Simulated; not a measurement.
# Mo2O6Cd2, r2SCAN: a self-consistent calculation at fixed positions

Program: an electronic-structure code (development build), plane waves with its own PAW datasets. The cell is a known structure type with other elements put in, at an estimated volume. It was generated, and needn't be a real material.

## Input

Lengths are in Å, energies in eV and positions fractional. Keys for the starting density, mixing and convergence are left out.

```yaml
crystal:
  lattice:
    - [5.710611, 0.0, 0.0]
    - [-2.855306, 4.94554, 0.0]
    - [0.0, -3.297023, 4.722915]
  atoms:
    - { symbol: Mo, position: [0.0, 0.0, 0.0] }
    - { symbol: Mo, position: [0.5, 0.0, 0.5] }
    - { symbol: O, position: [0.8108, 0.5117, 0.753] }
    - { symbol: O, position: [0.2413, 0.0521, 0.753] }
    - { symbol: O, position: [0.7009, 0.9422, 0.753] }
    - { symbol: O, position: [0.7413, 0.9422, 0.253] }
    - { symbol: O, position: [0.2009, 0.5117, 0.253] }
    - { symbol: O, position: [0.3108, 0.0521, 0.253] }
    - { symbol: Cd, position: [0.2492, 0.4984, 0.7476] }
    - { symbol: Cd, position: [0.7492, 0.4984, 0.2476] }
kpoints:
  mp_grid: { grid: [4, 5, 4], shift: [0.0, 0.0, 0.5] }
magnetization:
  spin_polarized: false
scf:
  occupations: { method: fermi_dirac }
  lower_state_search: "off"
hamiltonian:
  pseudopotentials: { kind: paw }
  xc: r2scan
basis:
  ecutwfc: 500
```

## Result

- Free energy: -29882.4589 eV per cell, -2988.2459 eV per atom (its zero depends on the PAW datasets)
- Energy extrapolated to zero smearing: -29882.3702 eV per cell
- Valence electrons: 104
- k-points at the start of the run: 40
- Spin: not polarised

Electrons near each atom are the smooth valence density's integral over a sphere (radii in Å: Mo 1.40, O 0.95, Cd 1.40). The spheres may overlap, only waves up to 11 Å⁻¹ are summed, and the values aren't ionic charges.

| Atom | Electrons |
|---|---|
| Mo 1 | 12.85 |
| Mo 2 | 12.85 |
| O 3 | 5.67 |
| O 4 | 5.67 |
| O 5 | 5.67 |
| O 6 | 5.67 |
| O 7 | 5.67 |
| O 8 | 5.67 |
| Cd 9 | 18.36 |
| Cd 10 | 18.36 |

Long-wave Fourier components of the smooth valence density, as its integral over the cell times exp(-iG·r), in electrons:

| h k l | d, Å | Re | Im |
|---|---|---|---|
| 1 0 -1 | 4.055 | -3.03 | -0.80 |
| 0 1 0 | 4.055 | -3.03 | 0.80 |
| 1 -1 1 | 4.055 | -3.03 | 0.80 |
| 0 1 -2 | 2.880 | 32.8 | -1.78 |
| 1 0 1 | 2.880 | 32.8 | 1.78 |
| 1 -1 -1 | 2.880 | 32.8 | -1.78 |
| 1 1 -1 | 2.855 | 30.7 | 0.00 |
| 1 -2 1 | 2.855 | 30.7 | 0.00 |
| 2 -1 0 | 2.855 | 30.7 | 0.00 |
| 2 -1 1 | 2.443 | 9.98 | -0.20 |
| 1 1 0 | 2.443 | -9.98 | 0.20 |
| 1 1 -2 | 2.443 | 9.98 | 0.20 |
| 1 -2 0 | 2.443 | 9.98 | 0.20 |
| 1 -2 2 | 2.443 | -9.98 | 0.20 |

This state isn't known to be the ground state.
